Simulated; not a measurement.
# O8Cd2Mo2NiAs3P4, PBE: a self-consistent calculation at fixed positions

Program: an electronic-structure code (development build), plane waves with its own PAW datasets. The cell is a stack of two films. It was generated, and needn't be a real material.

## Input

Lengths are in Å, energies in eV and positions fractional. Keys for the starting density, mixing and convergence are left out.

```yaml
crystal:
  lattice:
    - [5.109042, -0.040221, -0.020233]
    - [2.508037, 5.810809, -0.047049]
    - [-0.038772, -0.061236, 9.786079]
  atoms:
    - { symbol: O, position: [0.828878, 0.009378, 0.121171] }
    - { symbol: O, position: [0.510689, 0.388706, 0.301028] }
    - { symbol: O, position: [0.163743, 0.846898, 0.368009] }
    - { symbol: O, position: [0.082741, 0.283053, 0.42418] }
    - { symbol: O, position: [0.762139, 0.71602, 0.330591] }
    - { symbol: O, position: [0.047091, 0.342936, 0.162944] }
    - { symbol: O, position: [0.364052, 0.907551, 0.098337] }
    - { symbol: O, position: [0.477727, 0.456635, 0.039245] }
    - { symbol: Cd, position: [0.400898, 0.099618, 0.294745] }
    - { symbol: Cd, position: [0.124891, 0.674128, 0.179356] }
    - { symbol: Mo, position: [0.829863, 0.261378, 0.053574] }
    - { symbol: Mo, position: [0.702381, 0.487704, 0.403106] }
    - { symbol: Ni, position: [0.991853, 0.417499, 0.73347] }
    - { symbol: As, position: [0.577016, 0.233014, 0.487064] }
    - { symbol: P, position: [0.172983, 0.509612, 0.55675] }
    - { symbol: P, position: [0.897901, 0.132027, 0.677895] }
    - { symbol: P, position: [0.607066, 0.721388, 0.791985] }
    - { symbol: P, position: [0.292806, 0.312655, 0.904725] }
    - { symbol: As, position: [0.68986, 0.996228, 0.862802] }
    - { symbol: As, position: [0.302565, 0.819537, 0.625123] }
kpoints:
  mp_grid: { grid: [4, 3, 2], shift: [0.0, 0.0, 0.0] }
magnetization:
  spin_polarized: false
scf:
  occupations: { method: fermi_dirac }
  lower_state_search: "off"
hamiltonian:
  pseudopotentials: { kind: paw }
  xc: pbe
basis:
  ecutwfc: 420
```

## Result

- Free energy: -54373.4456 eV per cell, -2718.6723 eV per atom (its zero depends on the PAW datasets)
- Energy extrapolated to zero smearing: -54373.3188 eV per cell
- Valence electrons: 199
- k-points at the start of the run: 14
- Spin: not polarised

Electrons near each atom are the smooth valence density's integral over a sphere (radii in Å: O 0.95, Cd 1.40, Mo 1.40, Ni 1.38, As 1.40, P 1.39). The spheres may overlap, only waves up to 11 Å⁻¹ are summed, and the values aren't ionic charges.

| Atom | Electrons |
|---|---|
| O 1 | 5.75 |
| O 2 | 5.96 |
| O 3 | 5.44 |
| O 4 | 5.74 |
| O 5 | 5.72 |
| O 6 | 5.78 |
| O 7 | 5.41 |
| O 8 | 5.78 |
| Cd 9 | 19.06 |
| Cd 10 | 18.79 |
| Mo 11 | 14.12 |
| Mo 12 | 14.47 |
| Ni 13 | 18.25 |
| As 14 | 14.99 |
| P 15 | 4.82 |
| P 16 | 4.84 |
| P 17 | 5.03 |
| P 18 | 4.63 |
| As 19 | 14.49 |
| As 20 | 14.28 |

Long-wave Fourier components of the smooth valence density, as its integral over the cell times exp(-iG·r), in electrons:

| h k l | d, Å | Re | Im |
|---|---|---|---|
| 0 0 1 | 9.785 | -9.81 | -29.1 |
| 0 1 0 | 5.830 | -4.93 | -20.6 |
| 0 1 -1 | 5.037 | 9.46 | 3.50 |
| 0 1 1 | 4.981 | 7.28 | 2.79 |
| 0 0 2 | 4.893 | -19.4 | -2.36 |
| 1 0 0 | 4.707 | -1.56 | -1.13 |
| 1 1 0 | 4.652 | -2.15 | 3.50 |
| 1 0 -1 | 4.245 | 25.7 | -1.55 |
| 1 0 1 | 4.238 | 0.06 | 18.9 |
| 1 1 -1 | 4.222 | -11.0 | 18.6 |
| 1 1 1 | 4.181 | 13.8 | 6.43 |
| 0 1 -2 | 3.771 | -14.6 | -22.7 |
| 0 1 2 | 3.725 | 16.7 | -8.64 |
| 1 0 -2 | 3.396 | 7.58 | 41.2 |

This state isn't known to be the ground state.
